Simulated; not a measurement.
# Cd2Li2, r2SCAN: a self-consistent calculation at fixed positions

Program: an electronic-structure code (development build), plane waves with its own PAW datasets. The cell is a known structure type with other elements put in, then strained and with its atoms displaced. It was generated, and needn't be a real material.

## Input

Lengths are in Å, energies in eV and positions fractional. Keys for the starting density, mixing and convergence are left out.

```yaml
crystal:
  lattice:
    - [-0.041688, 3.471705, 3.309707]
    - [3.364595, -0.053, 3.321019]
    - [3.360333, 3.478755, -0.048738]
  atoms:
    - { symbol: Cd, position: [0.502154, 0.490615, 0.503803] }
    - { symbol: Cd, position: [0.759074, 0.749193, 0.755513] }
    - { symbol: Li, position: [0.029547, 0.980277, 0.004079] }
    - { symbol: Li, position: [0.2435, 0.232375, 0.250496] }
kpoints:
  mp_grid: { grid: [5, 5, 5], shift: [0.0, 0.5, 0.0] }
magnetization:
  spin_polarized: false
scf:
  occupations: { method: cold, width: 0.0822 }
  lower_state_search: "off"
hamiltonian:
  pseudopotentials: { kind: paw }
  xc: r2scan
basis:
  ecutwfc: 500
```

## Result

- Free energy: -16947.6107 eV per cell, -4236.9027 eV per atom (its zero depends on the PAW datasets)
- Energy extrapolated to zero smearing: -16947.6111 eV per cell
- Valence electrons: 46
- k-points at the start of the run: 63
- Spin: not polarised

Electrons near each atom are the smooth valence density's integral over a sphere (radii in Å: Cd 1.40, Li 1.40). The spheres may overlap, only waves up to 11 Å⁻¹ are summed, and the values aren't ionic charges.

| Atom | Electrons |
|---|---|
| Cd 1 | 18.75 |
| Cd 2 | 18.75 |
| Li 3 | 2.55 |
| Li 4 | 2.55 |

Long-wave Fourier components of the smooth valence density, as its integral over the cell times exp(-iG·r), in electrons:

| h k l | d, Å | Re | Im |
|---|---|---|---|
| 0 1 0 | 3.958 | -13.4 | 12.9 |
| 0 0 1 | 3.954 | -13.0 | 13.9 |
| 1 0 0 | 3.942 | -12.6 | 13.3 |
| 1 1 1 | 3.878 | -15.1 | -13.9 |
| 1 0 1 | 3.501 | 0.01 | 0.29 |
| 0 1 1 | 3.383 | 0.00 | 0.93 |
| 1 1 0 | 3.339 | 0.02 | 1.00 |
| 1 -1 0 | 2.449 | 26.0 | -2.14 |
| 0 1 -1 | 2.438 | 25.9 | 1.82 |
| 1 1 2 | 2.417 | 25.7 | -1.34 |
| 2 1 1 | 2.395 | 25.4 | -1.64 |
| 1 0 -1 | 2.390 | 25.5 | -0.32 |
| 1 2 1 | 2.363 | 25.2 | 0.46 |
| 1 -1 1 | 2.111 | -7.50 | 8.70 |

This state isn't known to be the ground state.
